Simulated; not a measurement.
# Tl3La, PBE: a self-consistent calculation at fixed positions

Program: an electronic-structure code (development build), plane waves with its own PAW datasets. The cell is a known structure type with other elements put in, then strained and with its atoms displaced. It was generated, and needn't be a real material.

## Input

Lengths are in Å, energies in eV and positions fractional. Keys for the starting density, mixing and convergence are left out.

```yaml
crystal:
  lattice:
    - [4.835217, 0.024672, -0.043339]
    - [0.024672, 4.696591, 0.010511]
    - [-0.043339, 0.010511, 4.848567]
  atoms:
    - { symbol: Tl, position: [0.971885, 0.519254, 0.458026] }
    - { symbol: Tl, position: [0.501424, 0.998391, 0.405498] }
    - { symbol: Tl, position: [0.534883, 0.547075, 0.005934] }
    - { symbol: La, position: [0.025164, 0.021751, 0.044381] }
kpoints:
  mp_grid: { grid: [4, 4, 4], shift: [0.0, 0.0, 0.5] }
magnetization:
  spin_polarized: false
scf:
  occupations: { method: fermi_dirac }
  lower_state_search: "off"
hamiltonian:
  pseudopotentials: { kind: paw }
  xc: pbe
basis:
  ecutwfc: 420
```

## Result

- Free energy: -40582.6212 eV per cell, -10145.6553 eV per atom (its zero depends on the PAW datasets)
- Energy extrapolated to zero smearing: -40582.5814 eV per cell
- Valence electrons: 50
- k-points at the start of the run: 32
- Spin: not polarised

Electrons near each atom are the smooth valence density's integral over a sphere (radii in Å: Tl 1.40, La 1.40). The spheres may overlap, only waves up to 11 Å⁻¹ are summed, and the values aren't ionic charges.

| Atom | Electrons |
|---|---|
| Tl 1 | 11.38 |
| Tl 2 | 11.43 |
| Tl 3 | 11.39 |
| La 4 | 8.32 |

Long-wave Fourier components of the smooth valence density, as its integral over the cell times exp(-iG·r), in electrons:

| h k l | d, Å | Re | Im |
|---|---|---|---|
| 0 0 1 | 4.848 | -1.06 | -10.5 |
| 1 0 0 | 4.834 | -2.80 | 2.85 |
| 0 1 0 | 4.696 | -2.41 | 3.18 |
| 1 0 -1 | 3.454 | -4.29 | -1.70 |
| 1 0 1 | 3.393 | -3.81 | 0.89 |
| 1 1 0 | 3.386 | -4.21 | -5.65 |
| 0 1 1 | 3.381 | -1.73 | -2.73 |
| 0 1 -1 | 3.365 | -2.11 | 4.10 |
| 1 -1 0 | 3.351 | -2.71 | -1.64 |
| 1 1 -1 | 2.788 | 20.5 | -7.81 |
| 1 -1 -1 | 2.777 | 21.0 | -1.82 |
| 1 1 1 | 2.764 | 19.3 | 0.36 |
| 1 -1 1 | 2.737 | 19.7 | 5.92 |
| 0 0 2 | 2.424 | 13.9 | 5.72 |

This state isn't known to be the ground state.
